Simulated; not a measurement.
# Te4In2Ag2, PBE: a self-consistent calculation at fixed positions

Program: an electronic-structure code (development build), plane waves with its own PAW datasets. The cell is strained, with displaced atoms. It was generated, and needn't be a real material.

## Input

Lengths are in Å, energies in eV and positions fractional. Keys for the starting density, mixing and convergence are left out.

```yaml
crystal:
  lattice:
    - [-0.001851, 6.470071, -0.002734]
    - [6.477896, -0.001851, 0.000668]
    - [3.237368, 3.23679, -6.345719]
  atoms:
    - { symbol: Te, position: [0.384211, 0.359631, 0.740518] }
    - { symbol: Te, position: [0.622795, 0.134222, 0.262884] }
    - { symbol: Te, position: [0.871189, 0.884384, 0.744685] }
    - { symbol: Te, position: [0.137215, 0.655001, 0.233198] }
    - { symbol: In, position: [0.507873, 0.509732, 0.018457] }
    - { symbol: In, position: [0.299392, 0.755026, 0.509257] }
    - { symbol: Ag, position: [0.987318, 0.004062, 0.011128] }
    - { symbol: Ag, position: [0.758897, 0.278401, 0.490663] }
kpoints:
  mp_grid: { grid: [3, 3, 3], shift: [0.0, 0.0, 0.0] }
magnetization:
  spin_polarized: false
scf:
  occupations: { method: fermi_dirac, width: 0.0145 }
  lower_state_search: "off"
hamiltonian:
  pseudopotentials: { kind: paw }
  xc: pbe
basis:
  ecutwfc: 420
```

## Result

- Free energy: -54298.2228 eV per cell, -6787.2779 eV per atom (its zero depends on the PAW datasets)
- Energy extrapolated to zero smearing: -54298.2228 eV per cell
- Valence electrons: 128
- k-points at the start of the run: 14
- Spin: not polarised

Electrons near each atom are the smooth valence density's integral over a sphere (radii in Å: Te 1.40, In 1.40, Ag 1.40). The spheres may overlap, only waves up to 11 Å⁻¹ are summed, and the values aren't ionic charges.

| Atom | Electrons |
|---|---|
| Te 1 | 14.18 |
| Te 2 | 14.24 |
| Te 3 | 14.13 |
| Te 4 | 14.16 |
| In 5 | 11.46 |
| In 6 | 11.48 |
| Ag 7 | 18.07 |
| Ag 8 | 18.11 |

Long-wave Fourier components of the smooth valence density, as its integral over the cell times exp(-iG·r), in electrons:

| h k l | d, Å | Re | Im |
|---|---|---|---|
| 0 0 1 | 6.345 | -1.02 | -2.72 |
| 0 1 0 | 5.770 | 6.25 | -5.85 |
| 0 1 1 | 5.769 | 8.29 | 8.66 |
| 1 0 1 | 5.766 | 10.4 | -6.26 |
| 1 0 0 | 5.762 | 1.96 | 8.29 |
| 1 -1 0 | 4.579 | 0.34 | -0.58 |
| 1 1 1 | 4.577 | 0.57 | -0.58 |
| 1 -1 1 | 3.714 | 43.1 | 43.2 |
| 1 1 2 | 3.712 | 44.1 | -53.5 |
| 1 -1 -1 | 3.712 | 45.8 | -41.2 |
| 1 1 0 | 3.711 | 48.7 | 37.3 |
| 0 1 -1 | 3.542 | 6.06 | 7.11 |
| 1 0 2 | 3.542 | -0.47 | 5.49 |
| 0 1 2 | 3.541 | 6.37 | -2.40 |

This state isn't known to be the ground state.
